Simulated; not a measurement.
# Se8Rh3, r2SCAN: a self-consistent calculation at fixed positions

Program: an electronic-structure code (development build), plane waves with its own PAW datasets. The cell is a slab in vacuum. It was generated, and needn't be a real material.

## Input

Lengths are in Å, energies in eV and positions fractional. Keys for the starting density, mixing and convergence are left out.

```yaml
crystal:
  lattice:
    - [8.127774, 0.0, 0.0]
    - [-0.062132, 5.803173, 0.0]
    - [0.0, 0.0, 20.32648565]
  atoms:
    - { symbol: Se, position: [0.574288, 0.097425, 0.51546407] }
    - { symbol: Se, position: [0.147879, 0.906445, 0.56249302] }
    - { symbol: Se, position: [0.040085, 0.61314, 0.425828] }
    - { symbol: Se, position: [0.819097, 0.8536, 0.51730875] }
    - { symbol: Se, position: [0.194205, 0.129345, 0.47435366] }
    - { symbol: Se, position: [0.799352, 0.388848, 0.41817362] }
    - { symbol: Rh, position: [0.19099, 0.463409, 0.52628904] }
    - { symbol: Rh, position: [0.670384, 0.494872, 0.5053668] }
    - { symbol: Rh, position: [0.454084, 0.943411, 0.42399444] }
    - { symbol: Se, position: [0.898247, 0.317108, 0.58182639] }
    - { symbol: Se, position: [0.444931, 0.604561, 0.46733006] }
kpoints:
  mp_grid: { grid: [3, 3, 1], shift: [0.0, 0.5, 0.0] }
magnetization:
  spin_polarized: false
scf:
  occupations: { method: fermi_dirac, width: 0.0727 }
  lower_state_search: "off"
hamiltonian:
  pseudopotentials: { kind: paw }
  xc: r2scan
efield:
  axis: 3
  dipole_correction: true
  amplitude: -0.011
basis:
  ecutwfc: 500
```

## Result

- Free energy: -63066.7854 eV per cell, -5733.3441 eV per atom (its zero depends on the PAW datasets)
- Energy extrapolated to zero smearing: -63066.7184 eV per cell
- Valence electrons: 179
- k-points at the start of the run: 5
- Spin: not polarised

Electrons near each atom are the smooth valence density's integral over a sphere (radii in Å: Se 1.40, Rh 1.40). The spheres may overlap, only waves up to 11 Å⁻¹ are summed, and the values aren't ionic charges.

| Atom | Electrons |
|---|---|
| Se 1 | 15.25 |
| Se 2 | 15.04 |
| Se 3 | 14.95 |
| Se 4 | 14.96 |
| Se 5 | 15.35 |
| Se 6 | 15.29 |
| Rh 7 | 16.33 |
| Rh 8 | 16.98 |
| Rh 9 | 16.49 |
| Se 10 | 14.84 |
| Se 11 | 15.82 |

Long-wave Fourier components of the smooth valence density, as its integral over the cell times exp(-iG·r), in electrons:

| h k l | d, Å | Re | Im |
|---|---|---|---|
| 0 0 1 | 20.326 | -167 | -7.90 |
| 0 0 2 | 10.163 | 135 | 13.0 |
| 1 0 0 | 8.127 | 7.27 | 3.42 |
| 1 0 1 | 7.546 | -4.71 | 6.98 |
| 1 0 -1 | 7.546 | -4.65 | -12.1 |
| 0 0 3 | 6.776 | -92.6 | -13.6 |
| 1 0 2 | 6.347 | -1.68 | -16.4 |
| 1 0 -2 | 6.347 | -2.72 | 17.3 |
| 0 1 0 | 5.803 | -12.3 | -2.12 |
| 0 1 1 | 5.580 | 16.7 | 6.90 |
| 0 1 -1 | 5.580 | 5.41 | -4.01 |
| 1 0 3 | 5.204 | 9.34 | 22.0 |
| 1 0 -3 | 5.204 | 12.9 | -18.8 |
| 0 0 4 | 5.082 | 49.3 | 9.65 |

This state isn't known to be the ground state.
